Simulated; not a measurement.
# Hf2B2Os2, PBE +U: a self-consistent calculation at fixed positions

Program: an electronic-structure code (development build), plane waves with its own PAW datasets. The cell is a known structure type with other elements put in, at an estimated volume. It was generated, and needn't be a real material.

## Input

Lengths are in Å, energies in eV and positions fractional. Keys for the starting density, mixing and convergence are left out.

```yaml
crystal:
  lattice:
    - [3.04065245, 0.0, 0.0]
    - [0.0, 3.04065245, 0.0]
    - [0.0, 0.0, 8.06145696]
  atoms:
    - { symbol: Hf, position: [0.0, 0.5, 0.217] }
    - { symbol: Hf, position: [0.5, 0.0, 0.783] }
    - { symbol: B, position: [0.0, 0.0, 0.0] }
    - { symbol: B, position: [0.5, 0.5, 0.0] }
    - { symbol: Os, position: [0.0, 0.5, 0.645], spin: 2, spin_axis: [0.48327, 0.79639, 0.36362] }
    - { symbol: Os, position: [0.5, 0.0, 0.355], spin: 2, spin_axis: [-0.31427, 0.83355, 0.45435] }
kpoints:
  mp_grid: { grid: [6, 6, 3], shift: [0.5, 0.5, 0.0] }
magnetization:
  noncollinear: true
  spin_orbit: false
scf:
  occupations: { method: gaussian, width: 0.1955 }
hamiltonian:
  pseudopotentials: { kind: paw }
  xc: pbe
  hubbard:
    projectors: all-electron-ortho-atomic
    sites: [{ species: Os, l: d, u_eff: 3.23 }]
basis:
  ecutwfc: 420
```

## Result

- Free energy: -54509.1987 eV per cell, -9084.8664 eV per atom (its zero depends on the PAW datasets)
- Energy extrapolated to zero smearing: -54509.1628 eV per cell
- Valence electrons: 90
- k-points at the start of the run: 108
- Spin: spinor wavefunctions, with every site's spin moment under 0.01 μB

Electrons near each atom are the smooth valence density's integral over a sphere (radii in Å: Hf 1.40, B 1.15, Os 1.40). The spheres may overlap, only waves up to 11 Å⁻¹ are summed, and the values aren't ionic charges.

| Atom | Electrons |
|---|---|
| Hf 1 | 25.30 |
| Hf 2 | 25.30 |
| B 3 | 2.93 |
| B 4 | 2.93 |
| Os 5 | 15.43 |
| Os 6 | 15.43 |

Eigenvalues of the Hubbard occupation matrices (spin and orbital together):

- Os 5 5d: 0.58 0.58 0.63 0.63 0.78 0.78 0.78 0.78 0.82 0.82
- Os 6 5d: 0.58 0.58 0.63 0.63 0.78 0.78 0.78 0.78 0.82 0.82

Long-wave Fourier components of the smooth valence density, as its integral over the cell times exp(-iG·r), in electrons:

| h k l | d, Å | Re | Im |
|---|---|---|---|
| 0 0 1 | 8.062 | -2.60 | 0.00 |
| 0 0 2 | 4.031 | -39.6 | 0.00 |
| 0 1 1 | 2.845 | 0.00 | 19.3 |
| 0 1 -1 | 2.845 | 0.00 | -19.3 |
| 1 0 1 | 2.845 | 0.00 | -19.3 |
| 1 0 -1 | 2.845 | 0.00 | 19.3 |
| 0 0 3 | 2.687 | -1.71 | 0.00 |
| 0 1 2 | 2.427 | 0.00 | 25.7 |
| 0 1 -2 | 2.427 | 0.00 | -25.7 |
| 1 0 2 | 2.427 | 0.00 | -25.7 |
| 1 0 -2 | 2.427 | 0.00 | 25.7 |
| 1 1 0 | 2.150 | -36.8 | 0.00 |
| 1 -1 0 | 2.150 | -36.8 | 0.00 |
| 1 1 1 | 2.077 | 2.56 | 0.00 |

This state isn't known to be the ground state.
